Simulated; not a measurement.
# I4BiTlAg2, PBEsol: a self-consistent calculation at fixed positions

Program: an electronic-structure code (development build), plane waves with its own PAW datasets. The cell is a crystal's, with a point defect. It was generated, and needn't be a real material.

## Input

Lengths are in Å, energies in eV and positions fractional. Keys for the starting density, mixing and convergence are left out.

```yaml
crystal:
  lattice:
    - [-4.301916, 4.346309, 3.935039]
    - [4.319081, -4.355519, 3.963756]
    - [4.286019, 4.339622, -3.945067]
  atoms:
    - { symbol: I, position: [0.680263, 0.242601, 0.888928] }
    - { symbol: I, position: [0.234608, 0.333379, 0.520117] }
    - { symbol: I, position: [0.361674, 0.864084, 0.138653] }
    - { symbol: I, position: [0.811656, 0.691829, 0.509518] }
    - { symbol: Bi, position: [0.205021, 0.298725, 0.98852] }
    - { symbol: Tl, position: [0.819114, 0.795837, 0.015742] }
    - { symbol: Ag, position: [0.153418, 0.705588, 0.456544] }
    - { symbol: Ag, position: [0.726908, 0.18753, 0.47436] }
kpoints:
  mp_grid: { grid: [3, 3, 3], shift: [0.5, 0.0, 0.0] }
magnetization:
  spin_polarized: false
scf:
  occupations: { method: fermi_dirac }
  lower_state_search: "off"
hamiltonian:
  pseudopotentials: { kind: paw }
  xc: pbesol
basis:
  ecutwfc: 420
```

## Result

- Free energy: -68311.1465 eV per cell, -8538.8933 eV per atom (its zero depends on the PAW datasets)
- Energy extrapolated to zero smearing: -68311.0747 eV per cell
- Valence electrons: 134
- k-points at the start of the run: 14
- Spin: not polarised

Electrons near each atom are the smooth valence density's integral over a sphere (radii in Å: I 1.40, Bi 1.40, Tl 1.40, Ag 1.40). The spheres may overlap, only waves up to 11 Å⁻¹ are summed, and the values aren't ionic charges.

| Atom | Electrons |
|---|---|
| I 1 | 14.99 |
| I 2 | 15.00 |
| I 3 | 15.09 |
| I 4 | 15.06 |
| Bi 5 | 12.57 |
| Tl 6 | 11.12 |
| Ag 7 | 17.88 |
| Ag 8 | 17.95 |

Long-wave Fourier components of the smooth valence density, as its integral over the cell times exp(-iG·r), in electrons:

| h k l | d, Å | Re | Im |
|---|---|---|---|
| 1 -1 0 | 6.124 | -17.1 | -3.35 |
| 0 0 1 | 6.102 | -18.5 | -6.55 |
| 0 1 -1 | 5.851 | -5.69 | 1.61 |
| 1 0 0 | 5.837 | 6.40 | 1.80 |
| 0 1 0 | 5.832 | -1.10 | -3.47 |
| 1 0 -1 | 5.806 | -1.46 | -2.67 |
| 1 -1 1 | 4.343 | 10.6 | 13.2 |
| 1 -1 -1 | 4.303 | 7.92 | -7.07 |
| 1 1 -1 | 3.949 | 3.89 | -20.2 |
| 1 -2 1 | 3.490 | 35.3 | 0.23 |
| 2 -1 0 | 3.479 | 32.0 | -7.46 |
| 0 1 -2 | 3.477 | -27.6 | 1.79 |
| 1 0 1 | 3.476 | -25.5 | -0.11 |
| 1 -2 0 | 3.476 | -39.1 | -1.96 |

This state isn't known to be the ground state.
